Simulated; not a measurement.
# Cu2Sb2O7, r2SCAN +U: a self-consistent calculation at fixed positions

Program: an electronic-structure code (development build), plane waves with its own PAW datasets. The cell is a known structure type with other elements put in, at an estimated volume. It was generated, and needn't be a real material.

## Input

Lengths are in Å, energies in eV and positions fractional. Keys for the starting density, mixing and convergence are left out.

```yaml
crystal:
  lattice:
    - [3.717576, 4.335016, 0.0]
    - [3.717576, -4.335016, 0.0]
    - [1.760579, 0.0, -4.783553]
  atoms:
    - { symbol: Cu, position: [0.314, 0.686, 0.5] }
    - { symbol: Cu, position: [0.686, 0.314, 0.5] }
    - { symbol: Sb, position: [0.204, 0.204, 0.095] }
    - { symbol: Sb, position: [0.796, 0.796, 0.905] }
    - { symbol: O, position: [0.0, 0.0, 0.0] }
    - { symbol: O, position: [0.397, 0.397, 0.762] }
    - { symbol: O, position: [0.603, 0.603, 0.238] }
    - { symbol: O, position: [0.39, 0.06, 0.303] }
    - { symbol: O, position: [0.94, 0.61, 0.697] }
    - { symbol: O, position: [0.61, 0.94, 0.697] }
    - { symbol: O, position: [0.06, 0.39, 0.303] }
kpoints:
  mp_grid: { grid: [4, 4, 4], shift: [0.5, 0.5, 0.5] }
magnetization:
  spin_polarized: false
scf:
  occupations: { method: fermi_dirac }
  lower_state_search: "off"
hamiltonian:
  pseudopotentials: { kind: paw }
  xc: r2scan
  hubbard: { projectors: atomic, sites: [{ species: Cu, l: d, u_eff: 3.34 }] }
basis:
  ecutwfc: 500
```

## Result

- Free energy: -30229.4768 eV per cell, -2748.1343 eV per atom (its zero depends on the PAW datasets)
- Energy extrapolated to zero smearing: -30229.3926 eV per cell
- Valence electrons: 110
- k-points at the start of the run: 20
- Spin: not polarised

Electrons near each atom are the smooth valence density's integral over a sphere (radii in Å: Cu 1.40, Sb 1.40, O 0.95). The spheres may overlap, only waves up to 11 Å⁻¹ are summed, and the values aren't ionic charges.

| Atom | Electrons |
|---|---|
| Cu 1 | 18.36 |
| Cu 2 | 18.36 |
| Sb 3 | 14.76 |
| Sb 4 | 14.76 |
| O 5 | 6.09 |
| O 6 | 5.80 |
| O 7 | 5.80 |
| O 8 | 5.73 |
| O 9 | 5.73 |
| O 10 | 5.73 |
| O 11 | 5.73 |

Eigenvalues of the Hubbard occupation matrices (for one spin):

- Cu 1 3d: 0.80 0.99 1.00 1.00 1.00
- Cu 2 3d: 0.80 0.99 1.00 1.00 1.00

Long-wave Fourier components of the smooth valence density, as its integral over the cell times exp(-iG·r), in electrons:

| h k l | d, Å | Re | Im |
|---|---|---|---|
| 0 1 0 | 5.436 | -8.18 | 0.00 |
| 1 0 0 | 5.436 | -8.18 | 0.00 |
| 0 0 1 | 4.784 | -15.5 | 0.00 |
| 1 -1 0 | 4.335 | 4.75 | 0.00 |
| 0 1 1 | 4.194 | 6.52 | 0.00 |
| 1 0 1 | 4.194 | 6.52 | 0.00 |
| 1 1 0 | 3.489 | 3.28 | 0.00 |
| 1 1 1 | 3.441 | -53.4 | 0.00 |
| 1 -1 1 | 3.212 | 44.1 | 0.00 |
| 1 -1 -1 | 3.212 | 44.1 | 0.00 |
| 0 1 -1 | 3.191 | 32.6 | 0.00 |
| 1 0 -1 | 3.191 | 32.6 | 0.00 |
| 0 2 0 | 2.718 | -18.6 | 0.00 |
| 2 0 0 | 2.718 | -18.6 | 0.00 |

This state isn't known to be the ground state.
